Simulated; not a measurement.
# Sr2NiMgS6, r2SCAN +U: a self-consistent calculation at fixed positions

Program: an electronic-structure code (development build), plane waves with its own PAW datasets. The cell is a known structure type with other elements put in, at an estimated volume. It was generated, and needn't be a real material.

## Input

Lengths are in Å, energies in eV and positions fractional. Keys for the starting density, mixing and convergence are left out.

```yaml
crystal:
  lattice:
    - [0.00042604, 6.40504163, 0.0]
    - [6.40566315, 0.0, 0.0]
    - [3.20084023, 3.20178453, -4.55636524]
  atoms:
    - { symbol: Sr, position: [0.2477, 0.7505, 0.5028] }
    - { symbol: Sr, position: [0.7523, 0.2495, 0.4972] }
    - { symbol: Ni, position: [0.0, 0.0, 0.0] }
    - { symbol: Mg, position: [0.5, 0.5, 0.0] }
    - { symbol: S, position: [0.25133, 0.23293, 0.51034] }
    - { symbol: S, position: [0.74867, 0.76707, 0.48966] }
    - { symbol: S, position: [0.20984, 0.26875, 0.009] }
    - { symbol: S, position: [0.79016, 0.73125, 0.991] }
    - { symbol: S, position: [0.27428, 0.78411, 0.98446] }
    - { symbol: S, position: [0.72572, 0.21589, 0.01554] }
kpoints:
  mp_grid: { grid: [4, 4, 4], shift: [0.0, 0.0, 0.0] }
magnetization:
  spin_polarized: false
scf:
  occupations: { method: fermi_dirac, width: 0.0423 }
  lower_state_search: "off"
hamiltonian:
  pseudopotentials: { kind: paw }
  xc: r2scan
  hubbard:
    projectors: all-electron-ortho-atomic
    sites: [{ species: Ni, l: d, u_eff: 1.25 }]
basis:
  ecutwfc: 500
```

## Result

- Free energy: -20326.0257 eV per cell, -2032.6026 eV per atom (its zero depends on the PAW datasets)
- Energy extrapolated to zero smearing: -20326.0023 eV per cell
- Valence electrons: 84
- k-points at the start of the run: 36
- Spin: not polarised

Electrons near each atom are the smooth valence density's integral over a sphere (radii in Å: Sr 1.40, Ni 1.38, Mg 1.40, S 1.32). The spheres may overlap, only waves up to 11 Å⁻¹ are summed, and the values aren't ionic charges.

| Atom | Electrons |
|---|---|
| Sr 1 | 8.00 |
| Sr 2 | 8.00 |
| Ni 3 | 18.33 |
| Mg 4 | 9.69 |
| S 5 | 5.38 |
| S 6 | 5.38 |
| S 7 | 5.41 |
| S 8 | 5.41 |
| S 9 | 5.40 |
| S 10 | 5.40 |

Eigenvalues of the Hubbard occupation matrices (for one spin):

- Ni 3 3d: 0.66 0.66 0.99 0.99 0.99

Long-wave Fourier components of the smooth valence density, as its integral over the cell times exp(-iG·r), in electrons:

| h k l | d, Å | Re | Im |
|---|---|---|---|
| 0 1 0 | 5.242 | 9.44 | 0.00 |
| 1 0 0 | 5.240 | 8.55 | 0.00 |
| 1 0 1 | 5.240 | 9.54 | 0.00 |
| 0 1 1 | 5.239 | 6.27 | 0.00 |
| 0 0 1 | 4.556 | 19.0 | 0.00 |
| 1 1 1 | 4.529 | 18.6 | 0.00 |
| 1 -1 0 | 4.529 | 18.3 | 0.00 |
| 1 1 0 | 3.213 | 24.8 | 0.00 |
| 1 -1 1 | 3.212 | 25.0 | 0.00 |
| 1 -1 -1 | 3.212 | 24.6 | 0.00 |
| 1 1 2 | 3.212 | 25.1 | 0.00 |
| 0 2 1 | 3.203 | 25.7 | 0.00 |
| 2 0 1 | 3.203 | 25.8 | 0.00 |
| 0 1 -1 | 2.745 | 6.63 | 0.00 |

This state isn't known to be the ground state.
